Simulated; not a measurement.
# CoLaO3, a composed functional: a self-consistent calculation at fixed positions

Program: an electronic-structure code (development build), plane waves with its own PAW datasets. The cell is a known structure type with other elements put in, then strained and with its atoms displaced. It was generated, and needn't be a real material.

## Input

Lengths are in Å, energies in eV and positions fractional. Keys for the starting density, mixing and convergence are left out.

```yaml
crystal:
  lattice:
    - [3.873568, -0.025977, -0.009578]
    - [-0.025977, 3.859052, -0.006817]
    - [-0.009578, -0.006817, 3.835404]
  atoms:
    - { symbol: Co, position: [0.513001, 0.543103, 0.50184] }
    - { symbol: La, position: [0.963916, 0.963013, 0.01517] }
    - { symbol: O, position: [0.422557, 0.49259, 0.020641] }
    - { symbol: O, position: [0.998932, 0.544369, 0.475614] }
    - { symbol: O, position: [0.51272, 0.063134, 0.49658] }
kpoints:
  mp_grid: { grid: [5, 5, 5], shift: [0.5, 0.0, 0.5] }
magnetization:
  spin_polarized: false
scf:
  occupations: { method: fermi_dirac }
  lower_state_search: "off"
hamiltonian:
  pseudopotentials: { kind: paw }
  xc: { exchange: rpbe, correlation: lyp }
basis:
  ecutwfc: 420
```

## Result

- Free energy: -13098.4770 eV per cell, -2619.6954 eV per atom (its zero depends on the PAW datasets)
- Energy extrapolated to zero smearing: -13098.4365 eV per cell
- Valence electrons: 46
- k-points at the start of the run: 63
- Spin: not polarised

Electrons near each atom are the smooth valence density's integral over a sphere (radii in Å: Co 1.39, La 1.40, O 0.95). The spheres may overlap, only waves up to 11 Å⁻¹ are summed, and the values aren't ionic charges.

| Atom | Electrons |
|---|---|
| Co 1 | 17.71 |
| La 2 | 8.20 |
| O 3 | 5.69 |
| O 4 | 5.74 |
| O 5 | 5.72 |

Long-wave Fourier components of the smooth valence density, as the integral over the cell of the density times exp(-iG·r), in electrons:

| h k l | d, Å | Re | Im |
|---|---|---|---|
| 1 0 0 | 3.873 | -12.7 | 0.49 |
| 0 1 0 | 3.859 | -13.0 | 4.23 |
| 0 0 1 | 3.835 | -13.2 | -1.93 |
| 1 -1 0 | 2.752 | 10.8 | 1.49 |
| 1 0 -1 | 2.732 | 11.6 | -2.04 |
| 0 1 -1 | 2.725 | 10.5 | -2.75 |
| 1 0 1 | 2.719 | 11.2 | -3.12 |
| 1 1 0 | 2.716 | 9.90 | 2.64 |
| 0 1 1 | 2.715 | 10.7 | -1.48 |
| 1 -1 -1 | 2.237 | 1.64 | 1.49 |
| 1 -1 1 | 2.235 | 1.61 | 1.70 |
| 1 1 -1 | 2.223 | 0.94 | 3.63 |
| 1 1 1 | 2.210 | 1.93 | 3.89 |
| 2 0 0 | 1.937 | 17.7 | 0.96 |

This state isn't known to be the ground state. Spin polarisation was switched off, and a magnetic state may lie much lower.
